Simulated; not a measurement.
# Fe2TiGa, a composed functional: a self-consistent calculation at fixed positions

Program: an electronic-structure code (development build), plane waves with its own PAW datasets. The cell is a known structure type with other elements put in, at an estimated volume. It was generated, and needn't be a real material.

## Input

Lengths are in Å, energies in eV and positions fractional. Keys for the starting density, mixing and convergence are left out.

```yaml
crystal:
  lattice:
    - [0.0, 3.013584, 3.013584]
    - [3.013584, 0.0, 3.013584]
    - [3.013584, 3.013584, 0.0]
  atoms:
    - { symbol: Fe, position: [0.25, 0.25, 0.25], spin: 4.0 }
    - { symbol: Fe, position: [0.75, 0.75, 0.75], spin: 4.0 }
    - { symbol: Ti, position: [0.5, 0.5, 0.5], spin: 1.0 }
    - { symbol: Ga, position: [0.0, 0.0, 0.0] }
kpoints:
  mp_grid: { grid: [5, 5, 5], shift: [0, 0, 0] }
magnetization:
  spin_polarized: true
scf:
  occupations: { method: fermi_dirac }
hamiltonian:
  pseudopotentials: { kind: paw }
  xc:
    exchange: pbe
    correlation: pbe
    exx: { coeff: 0.157, omega: 0.175 }
basis:
  ecutwfc: 420
```

## Result

- Free energy: -15242.1848 eV per cell, -3810.5462 eV per atom (its zero depends on the PAW datasets)
- Energy extrapolated to zero smearing: -15242.1439 eV per cell
- Valence electrons: 57
- k-points at the start of the run: 10
- Spin: collinear
- Total spin moment of the cell: about 3.9 μB

Electrons near each atom are the smooth valence density's integral over a sphere (radii in Å: Fe 1.40, Ti 1.40, Ga 1.40). The spheres may overlap, only waves up to 11 Å⁻¹ are summed, and the values aren't ionic charges. The spin moments are the program's own, from other spheres that don't overlap.

| Atom | Electrons | Spin moment, μB |
|---|---|---|
| Fe 1 | 15.74 | 2.76 |
| Fe 2 | 15.74 | 2.76 |
| Ti 3 | 11.12 | -1.08 |
| Ga 4 | 12.41 | -0.04 |

Long-wave Fourier components of the smooth valence density, as the integral over the cell of the density times exp(-iG·r), in electrons:

| h k l | d, Å | Re | Im |
|---|---|---|---|
| 0 0 1 | 3.480 | 1.68 | 0.00 |
| 0 1 0 | 3.480 | 1.68 | 0.00 |
| 1 0 0 | 3.480 | 1.70 | 0.00 |
| 1 1 1 | 3.480 | 1.68 | 0.00 |
| 0 1 1 | 3.014 | -6.46 | 0.00 |
| 1 0 1 | 3.014 | -6.46 | 0.00 |
| 1 1 0 | 3.014 | -6.46 | 0.00 |
| 0 1 -1 | 2.131 | 30.2 | 0.00 |
| 1 0 -1 | 2.131 | 30.1 | 0.00 |
| 1 1 2 | 2.131 | 30.2 | 0.00 |
| 1 -1 0 | 2.131 | 30.1 | 0.00 |
| 1 2 1 | 2.131 | 30.2 | 0.00 |
| 2 1 1 | 2.131 | 30.1 | 0.00 |
| 0 1 2 | 1.817 | 2.22 | 0.00 |

This state isn't known to be the ground state.
